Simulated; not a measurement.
# Cl8Pa2, r2SCAN: a self-consistent calculation at fixed positions

Program: an electronic-structure code (development build), plane waves with its own PAW datasets. The cell is strained, with displaced atoms. It was generated, and needn't be a real material.

## Input

Lengths are in Å, energies in eV and positions fractional. Keys for the starting density, mixing and convergence are left out.

```yaml
crystal:
  lattice:
    - [-4.281736, 4.085365, 3.678343]
    - [4.358603, -3.988207, 3.655623]
    - [4.372443, 4.078915, -3.569549]
  atoms:
    - { symbol: Cl, position: [0.357834, 0.803552, 0.564002] }
    - { symbol: Cl, position: [0.786219, 0.737458, 0.4399] }
    - { symbol: Cl, position: [0.744095, 0.804462, 0.947729] }
    - { symbol: Cl, position: [0.792699, 0.342229, 0.05037] }
    - { symbol: Cl, position: [0.64591, 0.203853, 0.437338] }
    - { symbol: Cl, position: [0.208017, 0.652471, 0.94266] }
    - { symbol: Cl, position: [0.250737, 0.194436, 0.048591] }
    - { symbol: Cl, position: [0.208787, 0.257214, 0.560663] }
    - { symbol: Pa, position: [0.116737, 0.86491, 0.244298] }
    - { symbol: Pa, position: [0.876628, 0.116664, 0.747348] }
kpoints:
  mp_grid: { grid: [3, 3, 3], shift: [0.5, 0.0, 0.0] }
magnetization:
  spin_polarized: false
scf:
  occupations: { method: fermi_dirac }
  lower_state_search: "off"
hamiltonian:
  pseudopotentials: { kind: paw }
  xc: r2scan
basis:
  ecutwfc: 500
```

## Result

- Free energy: -36004.4735 eV per cell, -3600.4474 eV per atom (its zero depends on the PAW datasets)
- Energy extrapolated to zero smearing: -36004.2359 eV per cell
- Valence electrons: 82
- k-points at the start of the run: 14
- Spin: not polarised

Electrons near each atom are the smooth valence density's integral over a sphere (radii in Å: Cl 1.28, Pa 1.40). The spheres may overlap, only waves up to 11 Å⁻¹ are summed, and the values aren't ionic charges.

| Atom | Electrons |
|---|---|
| Cl 1 | 6.30 |
| Cl 2 | 6.26 |
| Cl 3 | 6.33 |
| Cl 4 | 6.25 |
| Cl 5 | 6.28 |
| Cl 6 | 6.24 |
| Cl 7 | 6.33 |
| Cl 8 | 6.24 |
| Pa 9 | 9.61 |
| Pa 10 | 9.62 |

Long-wave Fourier components of the smooth valence density, as its integral over the cell times exp(-iG·r), in electrons:

| h k l | d, Å | Re | Im |
|---|---|---|---|
| 0 0 1 | 6.025 | 0.66 | 0.46 |
| 1 -1 0 | 5.899 | 0.47 | 0.20 |
| 0 1 0 | 5.669 | 13.2 | 0.53 |
| 1 0 -1 | 5.559 | 11.4 | -0.18 |
| 1 0 0 | 5.526 | 11.7 | 0.39 |
| 0 1 -1 | 5.384 | -11.1 | -0.50 |
| 1 -1 -1 | 4.364 | 19.2 | -0.49 |
| 1 -1 1 | 4.080 | -18.6 | 0.40 |
| 1 1 -1 | 3.666 | 0.44 | 0.35 |
| 0 1 1 | 3.475 | -0.01 | 0.67 |
| 1 -2 0 | 3.391 | 1.45 | 0.63 |
| 1 0 -2 | 3.389 | 1.32 | 0.49 |
| 2 -1 -1 | 3.377 | -0.29 | -0.62 |
| 1 0 1 | 3.366 | 2.60 | -0.45 |

This state isn't known to be the ground state.
